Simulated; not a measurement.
# Al2Se4Hg, r2SCAN0: a self-consistent calculation at fixed positions

Program: an electronic-structure code (development build), plane waves with its own PAW datasets. The cell is a known structure type with other elements put in, then strained and with its atoms displaced. It was generated, and needn't be a real material.

## Input

Lengths are in Å, energies in eV and positions fractional. Keys for the starting density, mixing and convergence are left out.

```yaml
crystal:
  lattice:
    - [-0.040493, 5.802518, 0.064746]
    - [5.65152, -0.040493, 0.097323]
    - [2.713725, 2.819948, -5.153267]
  atoms:
    - { symbol: Al, position: [0.782659, 0.248494, 0.524478] }
    - { symbol: Se, position: [0.371324, 0.374322, 0.765299] }
    - { symbol: Se, position: [0.592388, 0.16574, 0.227622] }
    - { symbol: Se, position: [0.885118, 0.851573, 0.719417] }
    - { symbol: Se, position: [0.172028, 0.649177, 0.213102] }
    - { symbol: Al, position: [0.483133, 0.517441, 0.016062] }
    - { symbol: Hg, position: [0.024631, 0.017217, 0.004198] }
kpoints:
  mp_grid: { grid: [2, 2, 2], shift: [0, 0, 0] }
magnetization:
  spin_polarized: false
scf:
  occupations: { method: fermi_dirac }
hamiltonian:
  pseudopotentials: { kind: paw }
  xc: r2scan0
basis:
  ecutwfc: 500
```

## Result

The hybrid ran on the mesh above. Its free energy and density were then corrected to a 4×4×4 mesh, by adding the change that an r2SCAN run showed between the two meshes.

- Free energy: -36818.6822 eV per cell, -5259.8117 eV per atom (its zero depends on the PAW datasets)
- Valence electrons: 90
- k-points at the start of the run: 8
- Spin: not polarised

Electrons near each atom are the smooth valence density's integral over a sphere (radii in Å: Al 1.40, Se 1.40, Hg 1.40). The spheres may overlap, only waves up to 11 Å⁻¹ are summed, and the values aren't ionic charges.

| Atom | Electrons |
|---|---|
| Al 1 | 1.94 |
| Se 2 | 15.36 |
| Se 3 | 15.20 |
| Se 4 | 15.18 |
| Se 5 | 15.44 |
| Al 6 | 2.86 |
| Hg 7 | 18.84 |

Long-wave Fourier components of the smooth valence density, as its integral over the cell times exp(-iG·r), in electrons:

| h k l | d, Å | Re | Im |
|---|---|---|---|
| 0 0 1 | 5.231 | 20.7 | -0.20 |
| 1 0 0 | 5.124 | 10.9 | -6.77 |
| 0 1 0 | 5.045 | 12.3 | -2.61 |
| 1 0 1 | 5.024 | 7.86 | -2.94 |
| 0 1 1 | 4.899 | 9.48 | -3.22 |
| 1 -1 0 | 4.077 | 16.3 | -6.54 |
| 1 1 1 | 4.017 | 14.6 | -8.25 |
| 1 1 0 | 3.251 | 18.4 | 41.3 |
| 1 -1 1 | 3.230 | 7.85 | 42.6 |
| 1 -1 -1 | 3.202 | 10.5 | -43.4 |
| 1 1 2 | 3.125 | 19.2 | -47.5 |
| 1 0 -1 | 3.020 | 12.3 | -10.1 |
| 0 1 -1 | 3.015 | 10.9 | -2.14 |
| 1 0 2 | 2.959 | 17.3 | -2.60 |

This state isn't known to be the ground state.
